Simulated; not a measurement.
# Ge2SW2, revPBE with spin-orbit coupling: a self-consistent calculation at fixed positions

Program: an electronic-structure code (development build), plane waves with its own PAW datasets. The cell is a known structure type with other elements put in, then strained and with its atoms displaced. It was generated, and needn't be a real material.

## Input

Lengths are in Å, energies in eV and positions fractional. Keys for the starting density, mixing and convergence are left out.

```yaml
crystal:
  lattice:
    - [1.952545, 3.458283, -0.045084]
    - [-2.029638, 3.502792, -0.08458]
    - [0.068281, -0.129421, 7.082619]
  atoms:
    - { symbol: Ge, position: [0.399253, 0.264393, 0.276293] }
    - { symbol: Ge, position: [0.704962, 0.711087, 0.724643] }
    - { symbol: S, position: [0.031552, 0.971259, 0.018103] }
    - { symbol: W, position: [0.330886, 0.332966, 0.632941], spin: 1, spin_axis: [0.00964, -0.01827, 0.99979] }
    - { symbol: W, position: [0.621833, 0.643216, 0.33766], spin: 1, spin_axis: [0.00964, -0.01827, 0.99979] }
kpoints:
  mp_grid: { grid: [5, 5, 3], shift: [0.0, 0.0, 0.5] }
magnetization:
  noncollinear: true
  spin_orbit: true
scf:
  occupations: { method: fermi_dirac }
hamiltonian:
  pseudopotentials: { kind: paw_fr }
  xc: revpbe
basis:
  ecutwfc: 420
```

## Result

- Free energy: -30332.5360 eV per cell, -6066.5072 eV per atom (its zero depends on the PAW datasets)
- Energy extrapolated to zero smearing: -30332.4796 eV per cell
- Valence electrons: 62
- k-points at the start of the run: 75
- Spin: spinor wavefunctions, with every site's spin moment under 0.01 μB

Electrons near each atom are the smooth valence density's integral over a sphere (radii in Å: Ge 1.40, S 1.32, W 1.40). The spheres may overlap, only waves up to 11 Å⁻¹ are summed, and the values aren't ionic charges.

| Atom | Electrons |
|---|---|
| Ge 1 | 13.87 |
| Ge 2 | 13.57 |
| S 3 | 5.01 |
| W 4 | 12.59 |
| W 5 | 12.68 |

Long-wave Fourier components of the smooth valence density, as its integral over the cell times exp(-iG·r), in electrons:

| h k l | d, Å | Re | Im |
|---|---|---|---|
| 0 0 1 | 7.078 | -13.8 | -1.92 |
| 0 0 2 | 3.539 | -21.4 | -1.48 |
| 0 1 0 | 3.488 | -9.85 | -0.41 |
| 1 1 0 | 3.478 | -16.4 | 2.46 |
| 1 0 0 | 3.423 | -18.4 | 1.67 |
| 0 1 -1 | 3.173 | 17.6 | 2.47 |
| 1 1 -1 | 3.168 | 6.20 | 5.08 |
| 0 1 1 | 3.086 | -0.98 | 1.33 |
| 1 0 -1 | 3.084 | 15.6 | -6.23 |
| 1 0 1 | 3.080 | 3.93 | 7.45 |
| 1 1 1 | 3.077 | 9.98 | -7.11 |
| 0 1 -2 | 2.529 | 9.86 | -0.75 |
| 1 1 -2 | 2.527 | 7.26 | -3.87 |
| 1 0 -2 | 2.463 | 16.7 | -1.78 |

This state isn't known to be the ground state.
